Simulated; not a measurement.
# Cs, B3LYP: a self-consistent calculation at fixed positions

Program: an electronic-structure code (development build), plane waves with its own PAW datasets. The system is an isolated atom, molecule or cluster in a periodic box.

## Input

Lengths are in Å, energies in eV and positions fractional. Keys for the starting density, mixing and convergence are left out.

```yaml
crystal:
  lattice:
    - [9.283343, 0.0, 0.0]
    - [0.0, 9.406131, 0.0]
    - [0.0, 0.0, 8.951965]
  atoms:
    - { symbol: Cs, position: [0.5, 0.5, 0.5], spin: 1.0 }
kpoints:
  mp_grid: { grid: [1, 1, 1], shift: [0, 0, 0] }
magnetization:
  spin_polarized: true
scf:
  occupations: { method: gaussian, width: 0.0217 }
hamiltonian:
  pseudopotentials: { kind: paw }
  xc: b3lyp
basis:
  ecutwfc: 420
```

## Result

- Free energy: -5686.5325 eV per cell, -5686.5325 eV per atom (its zero depends on the PAW datasets)
- Valence electrons: 9
- k-points at the start of the run: 1
- Spin: collinear
- Total spin moment of the cell: about 1.0 μB

Electrons near each atom are the smooth valence density's integral over a sphere (radii in Å: Cs 1.40). The spheres may overlap, only waves up to 11 Å⁻¹ are summed, and the values aren't ionic charges. The spin moments are the program's own, from other spheres that don't overlap.

| Atom | Electrons | Spin moment, μB |
|---|---|---|
| Cs 1 | 6.64 | 0.78 |

Long-wave Fourier components of the smooth valence density, as its integral over the cell times exp(-iG·r), in electrons:

| h k l | d, Å | Re | Im |
|---|---|---|---|
| 0 1 0 | 9.406 | -7.69 | 0.00 |
| 1 0 0 | 9.283 | -7.65 | 0.00 |
| 0 0 1 | 8.952 | -7.54 | 0.00 |
| 1 1 0 | 6.607 | 6.73 | 0.00 |
| 1 -1 0 | 6.607 | 6.73 | 0.00 |
| 0 1 1 | 6.485 | 6.66 | 0.00 |
| 0 1 -1 | 6.485 | 6.66 | 0.00 |
| 1 0 1 | 6.444 | 6.63 | 0.00 |
| 1 0 -1 | 6.444 | 6.63 | 0.00 |
| 1 1 1 | 5.316 | -5.94 | 0.00 |
| 1 1 -1 | 5.316 | -5.94 | 0.00 |
| 1 -1 1 | 5.316 | -5.94 | 0.00 |
| 1 -1 -1 | 5.316 | -5.94 | 0.00 |
| 0 2 0 | 4.703 | 5.45 | 0.00 |

This state isn't known to be the ground state.
